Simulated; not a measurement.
# Fe2Ni6, a composed functional: a self-consistent calculation at fixed positions

Program: an electronic-structure code (development build), plane waves with its own PAW datasets. The cell is a known structure type with other elements put in, at an estimated volume. It was generated, and needn't be a real material.

## Input

Lengths are in Å, energies in eV and positions fractional. Keys for the starting density, mixing and convergence are left out.

```yaml
crystal:
  lattice:
    - [2.95135, 0.0, 0.0]
    - [1.475675, -4.872704, 0.0]
    - [0.0, 0.0, -7.842717]
  atoms:
    - { symbol: Fe, position: [0.761, 0.478, 0.75] }
    - { symbol: Fe, position: [0.239, 0.522, 0.25] }
    - { symbol: Ni, position: [0.4307, 0.1386, 0.75] }
    - { symbol: Ni, position: [0.5693, 0.8614, 0.25] }
    - { symbol: Ni, position: [0.1373, 0.7254, 0.9419] }
    - { symbol: Ni, position: [0.8627, 0.2746, 0.4419] }
    - { symbol: Ni, position: [0.8627, 0.2746, 0.0581] }
    - { symbol: Ni, position: [0.1373, 0.7254, 0.5581] }
kpoints:
  mp_grid: { grid: [6, 4, 3], shift: [0.5, 0.0, 0.0] }
magnetization:
  spin_polarized: false
scf:
  occupations: { method: fermi_dirac }
  lower_state_search: "off"
hamiltonian:
  pseudopotentials: { kind: paw }
  xc: { exchange: rpw86, correlation: lyp }
basis:
  ecutwfc: 420
```

## Result

- Free energy: -44213.6887 eV per cell, -5526.7111 eV per atom (its zero depends on the PAW datasets)
- Energy extrapolated to zero smearing: -44213.3374 eV per cell
- Valence electrons: 140
- k-points at the start of the run: 24
- Spin: not polarised

Electrons near each atom are the smooth valence density's integral over a sphere (radii in Å: Fe 1.40, Ni 1.38). The spheres may overlap, only waves up to 11 Å⁻¹ are summed, and the values aren't ionic charges.

| Atom | Electrons |
|---|---|
| Fe 1 | 15.95 |
| Fe 2 | 15.95 |
| Ni 3 | 17.49 |
| Ni 4 | 17.49 |
| Ni 5 | 17.38 |
| Ni 6 | 17.38 |
| Ni 7 | 17.38 |
| Ni 8 | 17.38 |

Long-wave Fourier components of the smooth valence density, as its integral over the cell times exp(-iG·r), in electrons:

| h k l | d, Å | Re | Im |
|---|---|---|---|
| 0 1 0 | 4.873 | -16.8 | 0.00 |
| 0 1 1 | 4.139 | 5.48 | 0.00 |
| 0 1 -1 | 4.139 | -5.48 | 0.00 |
| 0 0 2 | 3.921 | -11.1 | 0.00 |
| 0 1 2 | 3.055 | -1.09 | 0.00 |
| 0 1 -2 | 3.055 | -1.09 | 0.00 |
| 1 0 0 | 2.825 | 11.9 | 0.00 |
| 1 1 0 | 2.825 | 11.9 | 0.00 |
| 1 0 1 | 2.658 | 3.52 | 0.00 |
| 1 0 -1 | 2.658 | -3.52 | 0.00 |
| 1 1 1 | 2.658 | -3.52 | 0.00 |
| 1 1 -1 | 2.658 | 3.52 | 0.00 |
| 0 2 0 | 2.436 | -31.2 | 0.00 |
| 0 2 1 | 2.327 | 23.0 | 0.00 |

This state isn't known to be the ground state.
